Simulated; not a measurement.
# ZrRb2S6, r2SCAN: a self-consistent calculation at fixed positions

Program: an electronic-structure code (development build), plane waves with its own PAW datasets. The cell is a known structure type with other elements put in, at an estimated volume. It was generated, and needn't be a real material.

## Input

Lengths are in Å, energies in eV and positions fractional. Keys for the starting density, mixing and convergence are left out.

```yaml
crystal:
  lattice:
    - [0.0, 5.008639, 5.008639]
    - [5.008639, 0.0, 5.008639]
    - [5.008639, 5.008639, 0.0]
  atoms:
    - { symbol: Zr, position: [0.0, 0.0, 0.0] }
    - { symbol: Rb, position: [0.25, 0.25, 0.25] }
    - { symbol: Rb, position: [0.75, 0.75, 0.75] }
    - { symbol: S, position: [0.765, 0.235, 0.235] }
    - { symbol: S, position: [0.235, 0.765, 0.235] }
    - { symbol: S, position: [0.235, 0.765, 0.765] }
    - { symbol: S, position: [0.765, 0.235, 0.765] }
    - { symbol: S, position: [0.235, 0.235, 0.765] }
    - { symbol: S, position: [0.765, 0.765, 0.235] }
kpoints:
  mp_grid: { grid: [3, 3, 3], shift: [0.0, 0.0, 0.0] }
magnetization:
  spin_polarized: false
scf:
  occupations: { method: methfessel_paxton, width: 0.0689 }
  lower_state_search: "off"
hamiltonian:
  pseudopotentials: { kind: paw }
  xc: r2scan
basis:
  ecutwfc: 500
```

## Result

- Free energy: -16189.0556 eV per cell, -1798.7840 eV per atom (its zero depends on the PAW datasets)
- Energy extrapolated to zero smearing: -16189.0528 eV per cell
- Valence electrons: 66
- k-points at the start of the run: 4
- Spin: not polarised

Electrons near each atom are the smooth valence density's integral over a sphere (radii in Å: Zr 1.40, Rb 1.40, S 1.32). The spheres may overlap, only waves up to 11 Å⁻¹ are summed, and the values aren't ionic charges.

| Atom | Electrons |
|---|---|
| Zr 1 | 10.67 |
| Rb 2 | 7.46 |
| Rb 3 | 7.46 |
| S 4 | 5.14 |
| S 5 | 5.14 |
| S 6 | 5.14 |
| S 7 | 5.14 |
| S 8 | 5.14 |
| S 9 | 5.14 |

Long-wave Fourier components of the smooth valence density, as its integral over the cell times exp(-iG·r), in electrons:

| h k l | d, Å | Re | Im |
|---|---|---|---|
| 0 0 1 | 5.784 | 12.3 | 0.00 |
| 0 1 0 | 5.784 | 12.3 | 0.00 |
| 1 0 0 | 5.784 | 12.3 | 0.00 |
| 1 1 1 | 5.784 | 12.3 | 0.00 |
| 0 1 1 | 5.009 | 5.10 | 0.00 |
| 1 0 1 | 5.009 | 5.10 | 0.00 |
| 1 1 0 | 5.009 | 5.10 | 0.00 |
| 0 1 -1 | 3.542 | 10.7 | 0.00 |
| 1 0 -1 | 3.542 | 10.7 | 0.00 |
| 1 1 2 | 3.542 | 10.7 | 0.00 |
| 1 2 1 | 3.542 | 10.7 | 0.00 |
| 1 -1 0 | 3.542 | 10.7 | 0.00 |
| 2 1 1 | 3.542 | 10.7 | 0.00 |
| 0 1 2 | 3.020 | 5.41 | 0.00 |

This state isn't known to be the ground state.
